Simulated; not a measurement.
# Li2Zn2P2, PBE: a self-consistent calculation at fixed positions

Program: an electronic-structure code (development build), plane waves with its own PAW datasets. The cell is strained, with displaced atoms. It was generated, and needn't be a real material.

## Input

Lengths are in Å, energies in eV and positions fractional. Keys for the starting density, mixing and convergence are left out.

```yaml
crystal:
  lattice:
    - [-2.775638, 5.455602, 2.803414]
    - [2.804426, 0.031694, 2.768815]
    - [2.87738, 2.799303, -0.041261]
  atoms:
    - { symbol: Li, position: [0.389825, 0.131991, 0.710425] }
    - { symbol: Li, position: [0.884632, 0.631392, 0.760809] }
    - { symbol: Zn, position: [0.169612, 0.347787, 0.211973] }
    - { symbol: Zn, position: [0.616094, 0.851058, 0.23136] }
    - { symbol: P, position: [0.02188, 0.013187, 0.943528] }
    - { symbol: P, position: [0.512386, 0.525735, 0.020631] }
kpoints:
  mp_grid: { grid: [3, 5, 6], shift: [0.0, 0.5, 0.0] }
magnetization:
  spin_polarized: false
scf:
  occupations: { method: fermi_dirac }
  lower_state_search: "off"
hamiltonian:
  pseudopotentials: { kind: paw }
  xc: pbe
basis:
  ecutwfc: 420
```

## Result

- Free energy: -8561.0825 eV per cell, -1426.8471 eV per atom (its zero depends on the PAW datasets)
- Energy extrapolated to zero smearing: -8561.0823 eV per cell
- Valence electrons: 40
- k-points at the start of the run: 46
- Spin: not polarised

Electrons near each atom are the smooth valence density's integral over a sphere (radii in Å: Li 1.40, Zn 1.40, P 1.39). The spheres may overlap, only waves up to 11 Å⁻¹ are summed, and the values aren't ionic charges.

| Atom | Electrons |
|---|---|
| Li 1 | 3.34 |
| Li 2 | 3.12 |
| Zn 3 | 11.56 |
| Zn 4 | 11.58 |
| P 5 | 4.69 |
| P 6 | 5.05 |

Long-wave Fourier components of the smooth valence density, as the integral over the cell of the density times exp(-iG·r), in electrons:

| h k l | d, Å | Re | Im |
|---|---|---|---|
| 1 0 0 | 6.412 | -2.87 | -2.48 |
| 0 1 1 | 3.411 | -1.02 | 0.66 |
| 1 0 1 | 3.377 | -1.05 | 2.68 |
| 0 1 0 | 3.352 | 0.14 | 0.05 |
| 0 0 1 | 3.293 | 7.08 | -13.0 |
| 1 1 1 | 3.229 | 0.12 | 12.6 |
| 2 0 0 | 3.206 | 1.05 | -13.1 |
| 1 -1 0 | 3.181 | 8.60 | 12.7 |
| 1 -1 -1 | 2.832 | -14.7 | 7.08 |
| 1 1 0 | 2.798 | -16.5 | -1.09 |
| 2 0 1 | 2.755 | -16.0 | 0.62 |
| 1 0 -1 | 2.622 | 2.01 | -3.47 |
| 2 1 1 | 2.544 | 2.86 | -2.22 |
| 2 -1 0 | 2.521 | 2.02 | -4.93 |

This state isn't known to be the ground state.
